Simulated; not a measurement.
# Pt, PBE: a self-consistent calculation at fixed positions

Program: an electronic-structure code (development build), plane waves with its own PAW datasets. The system is an isolated atom, molecule or cluster in a periodic box.

## Input

Lengths are in Å, energies in eV and positions fractional. Keys for the starting density, mixing and convergence are left out.

```yaml
crystal:
  lattice:
    - [8.409042, 0.0, 0.0]
    - [0.0, 9.177532, 0.0]
    - [0.0, 0.0, 7.082809]
  atoms:
    - { symbol: Pt, position: [0.684925, 0.672322, 0.888786] }
kpoints:
  mp_grid: { grid: [1, 1, 1], shift: [0.0, 0.0, 0.0] }
magnetization:
  spin_polarized: false
scf:
  occupations: { method: fermi_dirac }
  lower_state_search: "off"
hamiltonian:
  pseudopotentials: { kind: paw }
  xc: pbe
basis:
  ecutwfc: 420
```

## Result

- Free energy: -12517.4292 eV per cell, -12517.4292 eV per atom (its zero depends on the PAW datasets)
- Energy extrapolated to zero smearing: -12517.2227 eV per cell
- Valence electrons: 18
- k-points at the start of the run: 1
- Spin: not polarised

Electrons near each atom are the smooth valence density's integral over a sphere (radii in Å: Pt 1.40). The spheres may overlap, only waves up to 11 Å⁻¹ are summed, and the values aren't ionic charges.

| Atom | Electrons |
|---|---|
| Pt 1 | 16.48 |

Long-wave Fourier components of the smooth valence density, as its integral over the cell times exp(-iG·r), in electrons:

| h k l | d, Å | Re | Im |
|---|---|---|---|
| 0 1 0 | 9.178 | -7.94 | 15.0 |
| 1 0 0 | 8.409 | -6.66 | 15.4 |
| 0 0 1 | 7.083 | 12.4 | 10.5 |
| 1 1 0 | 6.200 | -9.86 | -12.3 |
| 1 -1 0 | 6.200 | 15.7 | -1.25 |
| 0 1 1 | 5.607 | -14.2 | 5.75 |
| 0 1 -1 | 5.607 | 3.21 | 15.0 |
| 1 0 1 | 5.417 | -13.6 | 6.79 |
| 1 0 -1 | 5.417 | 4.35 | 14.6 |
| 1 1 1 | 4.665 | 0.36 | -14.4 |
| 1 1 -1 | 4.665 | -14.1 | -2.83 |
| 1 -1 1 | 4.665 | 11.7 | 8.36 |
| 1 -1 -1 | 4.665 | 10.2 | -10.1 |
| 0 2 0 | 4.589 | -8.01 | -11.9 |

This state isn't known to be the ground state.
